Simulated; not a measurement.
# Pt2VSr2, PBE with spin-orbit coupling: a self-consistent calculation at fixed positions

Program: an electronic-structure code (development build), plane waves with its own PAW datasets. The cell is a known structure type with other elements put in, at an estimated volume. It was generated, and needn't be a real material.

## Input

Lengths are in Å, energies in eV and positions fractional. Keys for the starting density, mixing and convergence are left out.

```yaml
crystal:
  lattice:
    - [-2.208008, 2.8741, 4.449041]
    - [4.416015, 0.0, 0.0]
    - [2.208008, 2.8741, -4.449041]
  atoms:
    - { symbol: Pt, position: [0.73034, 0.5, 0.73034] }
    - { symbol: Pt, position: [0.26966, 0.5, 0.26966] }
    - { symbol: V, position: [0.0, 0.0, 0.0], spin: 2, spin_axis: [0.38477, 0.50085, -0.7753] }
    - { symbol: Sr, position: [0.69995, 0.19995, 0.30005] }
    - { symbol: Sr, position: [0.30005, 0.80005, 0.69995] }
kpoints:
  mp_grid: { grid: [4, 5, 4], shift: [0.0, 0.5, 0.0] }
magnetization:
  noncollinear: true
  spin_orbit: true
scf:
  occupations: { method: fermi_dirac }
hamiltonian:
  pseudopotentials: { kind: paw_fr }
  xc: pbe
basis:
  ecutwfc: 420
```

## Result

- Free energy: -35119.4497 eV per cell, -7023.8899 eV per atom (its zero depends on the PAW datasets)
- Energy extrapolated to zero smearing: -35119.3864 eV per cell
- Valence electrons: 69
- k-points at the start of the run: 42
- Spin: spinor wavefunctions
- Total spin moment of the cell: about (0.0, 3.2, 0.0) μB

Electrons near each atom are the smooth valence density's integral over a sphere (radii in Å: Pt 1.40, V 1.40, Sr 1.40). The spheres may overlap, only waves up to 11 Å⁻¹ are summed, and the values aren't ionic charges. The spin moments are the program's own, under a smooth weight round each atom that overlaps its neighbours', so an atom can show some of a neighbour's spin and they needn't add up to the total.

| Atom | Electrons | Spin moment (x, y, z), μB |
|---|---|---|
| Pt 1 | 17.03 | 0.00, 0.03, 0.00 |
| Pt 2 | 17.03 | 0.00, 0.03, 0.00 |
| V 3 | 12.01 | 0.03, 2.19, 0.00 |
| Sr 4 | 8.17 | 0.00, 0.04, 0.00 |
| Sr 5 | 8.17 | 0.00, 0.04, 0.00 |

Long-wave Fourier components of the smooth valence density, as its integral over the cell times exp(-iG·r), in electrons:

| h k l | d, Å | Re | Im |
|---|---|---|---|
| 0 0 1 | 4.828 | 2.71 | 0.00 |
| 1 0 0 | 4.828 | 2.71 | 0.00 |
| 1 0 -1 | 4.449 | 28.0 | 0.00 |
| 1 -1 -1 | 3.956 | -13.1 | 0.00 |
| 0 1 0 | 3.956 | -13.1 | 0.00 |
| 0 1 1 | 3.502 | 1.24 | 0.00 |
| 1 -1 0 | 3.502 | 1.24 | 0.00 |
| 1 0 1 | 2.874 | -3.32 | 0.00 |
| 1 -1 -2 | 2.752 | 17.0 | 0.00 |
| 2 -1 -1 | 2.752 | 17.0 | 0.00 |
| 0 1 -1 | 2.752 | 17.0 | 0.00 |
| 1 1 0 | 2.752 | 17.0 | 0.00 |
| 1 0 -2 | 2.636 | 11.6 | 0.00 |
| 2 0 -1 | 2.636 | 11.6 | 0.00 |

This state isn't known to be the ground state.
